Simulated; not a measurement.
# HgAg2I4, PBE: a self-consistent calculation at fixed positions

Program: an electronic-structure code (development build), plane waves with its own PAW datasets. The cell is a slab in vacuum. It was generated, and needn't be a real material.

## Input

Lengths are in Å, energies in eV and positions fractional. Keys for the starting density, mixing and convergence are left out.

```yaml
crystal:
  lattice:
    - [6.36059, 0.0, 0.0]
    - [-0.184374, 6.214161, 0.0]
    - [0.0, 0.0, 18.657675]
  atoms:
    - { symbol: Hg, position: [0.974442, 0.976344, 0.207554] }
    - { symbol: Ag, position: [0.989242, 0.485224, 0.026311] }
    - { symbol: Ag, position: [0.491335, 0.974437, 0.055798] }
    - { symbol: I, position: [0.290577, 0.234196, 0.285166] }
    - { symbol: I, position: [0.286114, 0.684879, 0.140828] }
    - { symbol: I, position: [0.739497, 0.729502, 0.300594] }
    - { symbol: I, position: [0.705451, 0.30597, 0.137528] }
kpoints:
  mp_grid: { grid: [3, 3, 1], shift: [0.0, 0.5, 0.0] }
magnetization:
  spin_polarized: false
scf:
  occupations: { method: fermi_dirac }
  lower_state_search: "off"
hamiltonian:
  pseudopotentials: { kind: paw }
  xc: pbe
basis:
  ecutwfc: 420
```

## Result

- Free energy: -59044.9981 eV per cell, -8434.9997 eV per atom (its zero depends on the PAW datasets)
- Energy extrapolated to zero smearing: -59044.9695 eV per cell
- Valence electrons: 126
- k-points at the start of the run: 5
- Spin: not polarised

Electrons near each atom are the smooth valence density's integral over a sphere (radii in Å: Hg 1.40, Ag 1.40, I 1.40). The spheres may overlap, only waves up to 11 Å⁻¹ are summed, and the values aren't ionic charges.

| Atom | Electrons |
|---|---|
| Hg 1 | 18.48 |
| Ag 2 | 17.79 |
| Ag 3 | 17.89 |
| I 4 | 15.01 |
| I 5 | 15.02 |
| I 6 | 15.04 |
| I 7 | 15.00 |

Long-wave Fourier components of the smooth valence density, as its integral over the cell times exp(-iG·r), in electrons:

| h k l | d, Å | Re | Im |
|---|---|---|---|
| 0 0 1 | 18.658 | 53.7 | -86.6 |
| 0 0 2 | 9.329 | -18.4 | -42.2 |
| 1 0 0 | 6.358 | 5.29 | 3.26 |
| 0 0 3 | 6.219 | 6.36 | -5.15 |
| 0 1 0 | 6.214 | 5.92 | 3.38 |
| 1 0 1 | 6.018 | 3.91 | -3.85 |
| 1 0 -1 | 6.018 | -0.56 | 3.13 |
| 0 1 1 | 5.896 | -0.43 | -11.0 |
| 0 1 -1 | 5.896 | -5.76 | 10.8 |
| 1 0 2 | 5.254 | -7.59 | 1.36 |
| 1 0 -2 | 5.254 | -4.71 | -2.03 |
| 0 1 2 | 5.172 | -15.5 | -4.39 |
| 0 1 -2 | 5.172 | -15.1 | 3.14 |
| 0 0 4 | 4.664 | 10.3 | -25.3 |

This state isn't known to be the ground state.
